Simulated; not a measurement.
# O6Ga2In2LuH2, PBEsol: a self-consistent calculation at fixed positions

Program: an electronic-structure code (development build), plane waves with its own PAW datasets. The cell is a stack of two films. It was generated, and needn't be a real material.

## Input

Lengths are in Å, energies in eV and positions fractional. Keys for the starting density, mixing and convergence are left out.

```yaml
crystal:
  lattice:
    - [3.503473, 0.144377, 0.041642]
    - [1.876769, 2.969564, 0.094011]
    - [0.181029, 0.367395, 14.832557]
  atoms:
    - { symbol: O, position: [0.503863, 0.957784, 0.564166] }
    - { symbol: O, position: [0.857171, 0.287067, 0.189312] }
    - { symbol: O, position: [0.498694, 0.966965, 0.061132] }
    - { symbol: O, position: [0.850371, 0.260832, 0.43512] }
    - { symbol: O, position: [0.190388, 0.602035, 0.686246] }
    - { symbol: O, position: [0.174692, 0.619641, 0.312874] }
    - { symbol: Ga, position: [0.520427, 0.916042, 0.68545] }
    - { symbol: Ga, position: [0.838649, 0.275873, 0.312553] }
    - { symbol: In, position: [0.155924, 0.615198, 0.502264] }
    - { symbol: In, position: [0.18581, 0.609929, 0.124987] }
    - { symbol: Lu, position: [0.387312, 0.222779, 0.807232] }
    - { symbol: H, position: [0.697927, 0.539058, 0.857367] }
    - { symbol: H, position: [0.393425, 0.199876, 0.965017] }
kpoints:
  mp_grid: { grid: [6, 6, 2], shift: [0.5, 0.5, 0.0] }
magnetization:
  spin_polarized: false
scf:
  occupations: { method: fermi_dirac }
  lower_state_search: "off"
hamiltonian:
  pseudopotentials: { kind: paw }
  xc: pbesol
basis:
  ecutwfc: 420
```

## Result

- Free energy: -36541.2458 eV per cell, -2810.8651 eV per atom (its zero depends on the PAW datasets)
- Energy extrapolated to zero smearing: -36541.2120 eV per cell
- Valence electrons: 115
- k-points at the start of the run: 36
- Spin: not polarised

Electrons near each atom are the smooth valence density's integral over a sphere (radii in Å: O 0.95, Ga 1.40, In 1.40, Lu 1.40, H 0.66). The spheres may overlap, only waves up to 11 Å⁻¹ are summed, and the values aren't ionic charges.

| Atom | Electrons |
|---|---|
| O 1 | 5.81 |
| O 2 | 5.75 |
| O 3 | 5.58 |
| O 4 | 5.76 |
| O 5 | 5.79 |
| O 6 | 5.72 |
| Ga 7 | 13.74 |
| Ga 8 | 13.35 |
| In 9 | 11.68 |
| In 10 | 11.59 |
| Lu 11 | 23.63 |
| H 12 | 0.67 |
| H 13 | 0.48 |

Long-wave Fourier components of the smooth valence density, as its integral over the cell times exp(-iG·r), in electrons:

| h k l | d, Å | Re | Im |
|---|---|---|---|
| 0 0 1 | 14.816 | -11.2 | 7.32 |
| 0 0 2 | 7.408 | -22.1 | -3.49 |
| 0 0 3 | 4.939 | -12.3 | -18.3 |
| 0 0 4 | 3.704 | 1.60 | -19.2 |
| 1 1 0 | 3.106 | -12.5 | 16.4 |
| 1 1 1 | 3.067 | -18.5 | -29.5 |
| 1 1 -1 | 3.013 | 4.31 | 35.3 |
| 0 0 5 | 2.963 | -13.7 | -1.20 |
| 1 1 2 | 2.911 | 4.60 | 5.89 |
| 0 1 0 | 2.887 | -2.09 | -12.7 |
| 1 0 0 | 2.884 | -10.5 | -15.7 |
| 0 1 1 | 2.860 | 3.29 | 9.16 |
| 1 0 -1 | 2.835 | -23.6 | 25.8 |
| 1 0 1 | 2.828 | 7.50 | -35.1 |

This state isn't known to be the ground state.
